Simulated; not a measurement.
# Te2Fe4N8, PBE: a self-consistent calculation at fixed positions

Program: an electronic-structure code (development build), plane waves with its own PAW datasets. The cell is a known structure type with other elements put in, then strained and with its atoms displaced. It was generated, and needn't be a real material.

## Input

Lengths are in Å, energies in eV and positions fractional. Keys for the starting density, mixing and convergence are left out.

```yaml
crystal:
  lattice:
    - [-0.002549, 4.802643, 4.791561]
    - [4.820216, -0.000883, 4.789896]
    - [4.841093, 4.821855, -0.021761]
  atoms:
    - { symbol: Te, position: [0.02809, 0.988161, 0.996974] }
    - { symbol: Te, position: [0.260151, 0.253739, 0.253571] }
    - { symbol: Fe, position: [0.643754, 0.598043, 0.6381] }
    - { symbol: Fe, position: [0.105332, 0.635592, 0.63861] }
    - { symbol: Fe, position: [0.621463, 0.607485, 0.125618] }
    - { symbol: Fe, position: [0.648781, 0.118033, 0.592001] }
    - { symbol: "N", position: [0.388847, 0.347606, 0.366769] }
    - { symbol: "N", position: [0.369686, 0.893315, 0.883039] }
    - { symbol: "N", position: [0.373658, 0.392017, 0.85547] }
    - { symbol: "N", position: [0.887593, 0.345888, 0.891694] }
    - { symbol: "N", position: [0.877711, 0.401732, 0.351931] }
    - { symbol: "N", position: [0.875764, 0.900694, 0.894303] }
    - { symbol: "N", position: [0.356674, 0.921138, 0.338218] }
    - { symbol: "N", position: [0.887751, 0.873789, 0.353814] }
kpoints:
  mp_grid: { grid: [3, 3, 3], shift: [0.5, 0.5, 0.0] }
magnetization:
  spin_polarized: false
scf:
  occupations: { method: fermi_dirac }
  lower_state_search: "off"
hamiltonian:
  pseudopotentials: { kind: paw }
  xc: pbe
basis:
  ecutwfc: 420
```

## Result

- Free energy: -34926.9667 eV per cell, -2494.7833 eV per atom (its zero depends on the PAW datasets)
- Energy extrapolated to zero smearing: -34926.5103 eV per cell
- Valence electrons: 136
- k-points at the start of the run: 14
- Spin: not polarised

Electrons near each atom are the smooth valence density's integral over a sphere (radii in Å: Te 1.40, Fe 1.40, N 1.02). The spheres may overlap, only waves up to 11 Å⁻¹ are summed, and the values aren't ionic charges.

| Atom | Electrons |
|---|---|
| Te 1 | 14.76 |
| Te 2 | 14.64 |
| Fe 3 | 14.85 |
| Fe 4 | 14.82 |
| Fe 5 | 14.86 |
| Fe 6 | 14.85 |
| N 7 | 4.74 |
| N 8 | 4.69 |
| N 9 | 4.46 |
| N 10 | 4.61 |
| N 11 | 4.51 |
| N 12 | 4.64 |
| N 13 | 4.70 |
| N 14 | 4.61 |

Long-wave Fourier components of the smooth valence density, as its integral over the cell times exp(-iG·r), in electrons:

| h k l | d, Å | Re | Im |
|---|---|---|---|
| 0 0 1 | 5.584 | -5.06 | 4.31 |
| 1 0 0 | 5.554 | -3.45 | 7.49 |
| 0 1 0 | 5.552 | -6.73 | 4.02 |
| 1 1 1 | 5.551 | -2.11 | -9.39 |
| 0 1 1 | 4.832 | -3.96 | 1.12 |
| 1 0 1 | 4.813 | -1.52 | -0.81 |
| 1 1 0 | 4.801 | 2.77 | -0.08 |
| 1 1 2 | 3.416 | 19.8 | 0.09 |
| 1 0 -1 | 3.414 | 19.6 | -8.81 |
| 0 1 -1 | 3.406 | 20.5 | 5.49 |
| 1 -1 0 | 3.403 | 19.9 | -9.33 |
| 1 2 1 | 3.398 | 20.2 | -4.14 |
| 2 1 1 | 3.392 | 19.6 | -0.59 |
| 0 1 2 | 2.919 | 32.1 | 23.2 |

This state isn't known to be the ground state.
